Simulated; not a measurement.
# As6Ti8, r2SCAN: a self-consistent calculation at fixed positions

Program: an electronic-structure code (development build), plane waves with its own PAW datasets. The cell is a known structure type with other elements put in, at an estimated volume. It was generated, and needn't be a real material.

## Input

Lengths are in Å, energies in eV and positions fractional. Keys for the starting density, mixing and convergence are left out.

```yaml
crystal:
  lattice:
    - [-3.837283, 3.837283, 3.837283]
    - [3.837283, -3.837283, 3.837283]
    - [3.837283, 3.837283, -3.837283]
  atoms:
    - { symbol: As, position: [0.25, 0.625, 0.375] }
    - { symbol: As, position: [0.375, 0.25, 0.625] }
    - { symbol: As, position: [0.75, 0.875, 0.125] }
    - { symbol: As, position: [0.125, 0.75, 0.875] }
    - { symbol: As, position: [0.625, 0.375, 0.25] }
    - { symbol: As, position: [0.875, 0.125, 0.75] }
    - { symbol: Ti, position: [0.148, 0.148, 0.148] }
    - { symbol: Ti, position: [0.852, 0.5, 0.0] }
    - { symbol: Ti, position: [0.5, 0.0, 0.352] }
    - { symbol: Ti, position: [0.0, 0.852, 0.5] }
    - { symbol: Ti, position: [0.352, 0.5, 0.0] }
    - { symbol: Ti, position: [0.648, 0.648, 0.648] }
    - { symbol: Ti, position: [0.0, 0.352, 0.5] }
    - { symbol: Ti, position: [0.5, 0.0, 0.852] }
kpoints:
  mp_grid: { grid: [4, 4, 4], shift: [0.5, 0.5, 0.5] }
magnetization:
  spin_polarized: false
scf:
  occupations: { method: fermi_dirac }
  lower_state_search: "off"
hamiltonian:
  pseudopotentials: { kind: paw }
  xc: r2scan
basis:
  ecutwfc: 500
```

## Result

- Free energy: -49236.6628 eV per cell, -3516.9045 eV per atom (its zero depends on the PAW datasets)
- Energy extrapolated to zero smearing: -49236.4947 eV per cell
- Valence electrons: 186
- k-points at the start of the run: 6
- Spin: not polarised

Electrons near each atom are the smooth valence density's integral over a sphere (radii in Å: As 1.40, Ti 1.40). The spheres may overlap, only waves up to 11 Å⁻¹ are summed, and the values aren't ionic charges.

| Atom | Electrons |
|---|---|
| As 1 | 14.49 |
| As 2 | 14.49 |
| As 3 | 14.49 |
| As 4 | 14.49 |
| As 5 | 14.49 |
| As 6 | 14.49 |
| Ti 7 | 11.00 |
| Ti 8 | 11.00 |
| Ti 9 | 11.00 |
| Ti 10 | 11.00 |
| Ti 11 | 11.00 |
| Ti 12 | 11.00 |
| Ti 13 | 11.00 |
| Ti 14 | 11.00 |

Long-wave Fourier components of the smooth valence density, as its integral over the cell times exp(-iG·r), in electrons:

| h k l | d, Å | Re | Im |
|---|---|---|---|
| 0 1 1 | 3.133 | 1.41 | 14.9 |
| 0 1 -2 | 3.133 | 1.41 | 14.9 |
| 0 2 -1 | 3.133 | -1.41 | 14.9 |
| 1 0 1 | 3.133 | 1.41 | 14.9 |
| 1 1 0 | 3.133 | 1.41 | 14.9 |
| 1 1 -2 | 3.133 | -1.41 | -14.9 |
| 2 0 -1 | 3.133 | 1.41 | -14.9 |
| 2 -1 0 | 3.133 | -1.41 | 14.9 |
| 1 0 -2 | 3.133 | -1.41 | -14.9 |
| 1 -2 0 | 3.133 | 1.41 | 14.9 |
| 1 -2 1 | 3.133 | -1.41 | -14.9 |
| 2 -1 -1 | 3.133 | -1.41 | 14.9 |
| 2 0 0 | 2.713 | 0.17 | 0.00 |
| 0 0 2 | 2.713 | 0.17 | 0.00 |

This state isn't known to be the ground state.
